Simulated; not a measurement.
# Sn3K6, PBE: a self-consistent calculation at fixed positions

Program: an electronic-structure code (development build), plane waves with its own PAW datasets. The cell is a known structure type with other elements put in, then strained and with its atoms displaced. It was generated, and needn't be a real material.

## Input

Lengths are in Å, energies in eV and positions fractional. Keys for the starting density, mixing and convergence are left out.

```yaml
crystal:
  lattice:
    - [4.39657, -0.004421, -0.009196]
    - [-2.202113, 3.719212, 0.068765]
    - [-0.042249, 0.340421, 20.122127]
  atoms:
    - { symbol: Sn, position: [0.03995, 0.98648, 0.982721] }
    - { symbol: Sn, position: [0.877587, 0.032007, 0.314711] }
    - { symbol: Sn, position: [0.69485, 0.244627, 0.671477] }
    - { symbol: K, position: [0.967143, 0.989323, 0.584622] }
    - { symbol: K, position: [0.387851, 0.649402, 0.073261] }
    - { symbol: K, position: [0.785771, 0.395772, 0.917848] }
    - { symbol: K, position: [0.252839, 0.676572, 0.757874] }
    - { symbol: K, position: [0.595688, 0.319786, 0.24162] }
    - { symbol: K, position: [0.33601, 0.655898, 0.417221] }
kpoints:
  mp_grid: { grid: [5, 5, 1], shift: [0.0, 0.0, 0.5] }
magnetization:
  spin_polarized: false
scf:
  occupations: { method: fermi_dirac }
  lower_state_search: "off"
hamiltonian:
  pseudopotentials: { kind: paw }
  xc: pbe
basis:
  ecutwfc: 420
```

## Result

- Free energy: -27292.1038 eV per cell, -3032.4560 eV per atom (its zero depends on the PAW datasets)
- Energy extrapolated to zero smearing: -27291.9790 eV per cell
- Valence electrons: 96
- k-points at the start of the run: 13
- Spin: not polarised

Electrons near each atom are the smooth valence density's integral over a sphere (radii in Å: Sn 1.40, K 1.40). The spheres may overlap, only waves up to 11 Å⁻¹ are summed, and the values aren't ionic charges.

| Atom | Electrons |
|---|---|
| Sn 1 | 12.37 |
| Sn 2 | 12.31 |
| Sn 3 | 12.32 |
| K 4 | 7.97 |
| K 5 | 7.93 |
| K 6 | 8.06 |
| K 7 | 7.98 |
| K 8 | 8.02 |
| K 9 | 7.91 |

Long-wave Fourier components of the smooth valence density, as its integral over the cell times exp(-iG·r), in electrons:

| h k l | d, Å | Re | Im |
|---|---|---|---|
| 0 0 1 | 20.113 | 2.96 | 1.51 |
| 0 0 2 | 10.057 | -2.50 | 1.82 |
| 0 0 3 | 6.704 | 35.5 | 7.33 |
| 0 0 4 | 5.028 | 6.59 | 3.55 |
| 0 0 5 | 4.023 | -2.03 | 0.19 |
| 1 -1 0 | 3.787 | -2.47 | 7.18 |
| 1 0 0 | 3.781 | 7.70 | 8.97 |
| 1 -1 -1 | 3.736 | -4.66 | 5.85 |
| 1 0 1 | 3.725 | 2.60 | -0.89 |
| 0 1 0 | 3.715 | 8.74 | -4.30 |
| 1 -1 1 | 3.708 | 12.3 | -22.6 |
| 1 0 -1 | 3.706 | 2.59 | -8.12 |
| 0 1 1 | 3.676 | -1.80 | -0.87 |
| 0 1 -1 | 3.631 | -6.06 | 6.16 |

This state isn't known to be the ground state.
